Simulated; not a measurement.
# Zr4Cu2S8, r2SCAN: a self-consistent calculation at fixed positions

Program: an electronic-structure code (development build), plane waves with its own PAW datasets. The cell is strained, with displaced atoms. It was generated, and needn't be a real material.

## Input

Lengths are in Å, energies in eV and positions fractional. Keys for the starting density, mixing and convergence are left out.

```yaml
crystal:
  lattice:
    - [-0.014007, 5.101512, 5.094375]
    - [5.256332, -0.029262, 5.109629]
    - [5.228619, 5.089053, -0.001548]
  atoms:
    - { symbol: Zr, position: [0.622696, 0.642128, 0.610147] }
    - { symbol: Zr, position: [0.097487, 0.657136, 0.631402] }
    - { symbol: Zr, position: [0.5863, 0.61371, 0.157172] }
    - { symbol: Zr, position: [0.623387, 0.093755, 0.653955] }
    - { symbol: Cu, position: [0.005053, 0.045467, 0.965528] }
    - { symbol: Cu, position: [0.245153, 0.246549, 0.305626] }
    - { symbol: S, position: [0.390648, 0.369287, 0.387006] }
    - { symbol: S, position: [0.376688, 0.881509, 0.867341] }
    - { symbol: S, position: [0.361869, 0.378358, 0.863648] }
    - { symbol: S, position: [0.854226, 0.398989, 0.897062] }
    - { symbol: S, position: [0.853101, 0.373875, 0.402832] }
    - { symbol: S, position: [0.864901, 0.922685, 0.869893] }
    - { symbol: S, position: [0.370648, 0.907003, 0.35342] }
    - { symbol: S, position: [0.856827, 0.841468, 0.41189] }
kpoints:
  mp_grid: { grid: [3, 3, 3], shift: [0.0, 0.0, 0.5] }
magnetization:
  spin_polarized: false
scf:
  occupations: { method: fermi_dirac }
  lower_state_search: "off"
hamiltonian:
  pseudopotentials: { kind: paw }
  xc: r2scan
basis:
  ecutwfc: 500
```

## Result

- Free energy: -37307.9644 eV per cell, -2664.8546 eV per atom (its zero depends on the PAW datasets)
- Energy extrapolated to zero smearing: -37307.8733 eV per cell
- Valence electrons: 134
- k-points at the start of the run: 14
- Spin: not polarised

Electrons near each atom are the smooth valence density's integral over a sphere (radii in Å: Zr 1.40, Cu 1.40, S 1.32). The spheres may overlap, only waves up to 11 Å⁻¹ are summed, and the values aren't ionic charges.

| Atom | Electrons |
|---|---|
| Zr 1 | 10.21 |
| Zr 2 | 10.05 |
| Zr 3 | 10.17 |
| Zr 4 | 10.23 |
| Cu 5 | 18.89 |
| Cu 6 | 18.95 |
| S 7 | 5.78 |
| S 8 | 5.66 |
| S 9 | 5.44 |
| S 10 | 5.62 |
| S 11 | 5.52 |
| S 12 | 5.59 |
| S 13 | 5.62 |
| S 14 | 5.74 |

Long-wave Fourier components of the smooth valence density, as its integral over the cell times exp(-iG·r), in electrons:

| h k l | d, Å | Re | Im |
|---|---|---|---|
| 0 1 0 | 5.978 | 7.01 | -6.99 |
| 1 0 0 | 5.954 | 2.30 | -3.72 |
| 0 0 1 | 5.936 | -4.02 | 1.82 |
| 1 1 1 | 5.933 | 9.22 | 0.86 |
| 0 1 1 | 5.249 | 0.25 | 4.48 |
| 1 0 1 | 5.110 | -1.76 | 8.49 |
| 1 1 0 | 5.103 | -1.35 | -6.17 |
| 1 -1 0 | 3.676 | 31.4 | 3.34 |
| 1 2 1 | 3.664 | 30.0 | -6.42 |
| 1 0 -1 | 3.654 | 30.8 | -3.45 |
| 1 1 2 | 3.647 | 28.0 | -9.74 |
| 0 1 -1 | 3.617 | 29.0 | -9.53 |
| 2 1 1 | 3.605 | 30.1 | -1.99 |
| 0 2 1 | 3.160 | 29.8 | 17.1 |

This state isn't known to be the ground state.
